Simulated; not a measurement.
# SrCoO3, PBEsol with spin-orbit coupling: a self-consistent calculation at fixed positions

Program: an electronic-structure code (development build), plane waves with its own PAW datasets. The cell is strained, with displaced atoms. It was generated, and needn't be a real material.

## Input

Lengths are in Å, energies in eV and positions fractional. Keys for the starting density, mixing and convergence are left out.

```yaml
crystal:
  lattice:
    - [3.809725, -0.010683, 0.001991]
    - [-0.010683, 3.931675, 0.011538]
    - [0.001991, 0.011538, 3.906037]
  atoms:
    - { symbol: Sr, position: [0.998498, 0.98124, 0.999083] }
    - { symbol: Co, position: [0.493458, 0.499707, 0.50494], spin: 3, spin_axis: [0.97946, 0.19426, 0.05397] }
    - { symbol: O, position: [0.512173, 0.499009, 0.005] }
    - { symbol: O, position: [0.993942, 0.502228, 0.497509] }
    - { symbol: O, position: [0.497032, 0.99597, 0.498894] }
kpoints:
  mp_grid: { grid: [5, 5, 5], shift: [0.5, 0.5, 0.5] }
magnetization:
  noncollinear: true
  spin_orbit: true
scf:
  occupations: { method: fermi_dirac }
hamiltonian:
  pseudopotentials: { kind: paw_fr }
  xc: pbesol
basis:
  ecutwfc: 420
```

## Result

- Free energy: -10269.7788 eV per cell, -2053.9558 eV per atom (its zero depends on the PAW datasets)
- Energy extrapolated to zero smearing: -10269.7175 eV per cell
- Valence electrons: 45
- k-points at the start of the run: 125
- Spin: spinor wavefunctions
- Total spin moment of the cell: about (2.7, 0.5, 0.1) μB

Electrons near each atom are the smooth valence density's integral over a sphere (radii in Å: Sr 1.40, Co 1.39, O 0.95). The spheres may overlap, only waves up to 11 Å⁻¹ are summed, and the values aren't ionic charges. The spin moments are the program's own, under a smooth weight round each atom that overlaps its neighbours', so an atom can show some of a neighbour's spin and they needn't add up to the total.

| Atom | Electrons | Spin moment (x, y, z), μB |
|---|---|---|
| Sr 1 | 8.04 | 0.01, 0.00, 0.00 |
| Co 2 | 17.46 | 1.96, 0.39, 0.11 |
| O 3 | 5.60 | 0.35, 0.07, 0.02 |
| O 4 | 5.60 | 0.44, 0.09, 0.02 |
| O 5 | 5.59 | 0.34, 0.07, 0.02 |

Long-wave Fourier components of the smooth valence density, as the integral over the cell of the density times exp(-iG·r), in electrons:

| h k l | d, Å | Re | Im |
|---|---|---|---|
| 0 1 0 | 3.932 | -12.8 | 0.87 |
| 0 0 1 | 3.906 | -12.8 | 0.19 |
| 1 0 0 | 3.810 | -12.7 | -0.02 |
| 0 1 1 | 2.779 | 11.8 | 0.15 |
| 0 1 -1 | 2.763 | 11.7 | 0.50 |
| 1 -1 0 | 2.744 | 11.7 | -0.52 |
| 1 0 1 | 2.729 | 11.7 | 0.52 |
| 1 1 0 | 2.728 | 11.6 | 0.45 |
| 1 0 -1 | 2.726 | 11.6 | 1.01 |
| 1 -1 -1 | 2.249 | 2.98 | -1.18 |
| 1 1 1 | 2.242 | 2.89 | 0.23 |
| 1 -1 1 | 2.241 | 2.90 | -0.55 |
| 1 1 -1 | 2.232 | 2.90 | -0.39 |
| 0 2 0 | 1.966 | 20.1 | 0.64 |

This state isn't known to be the ground state.
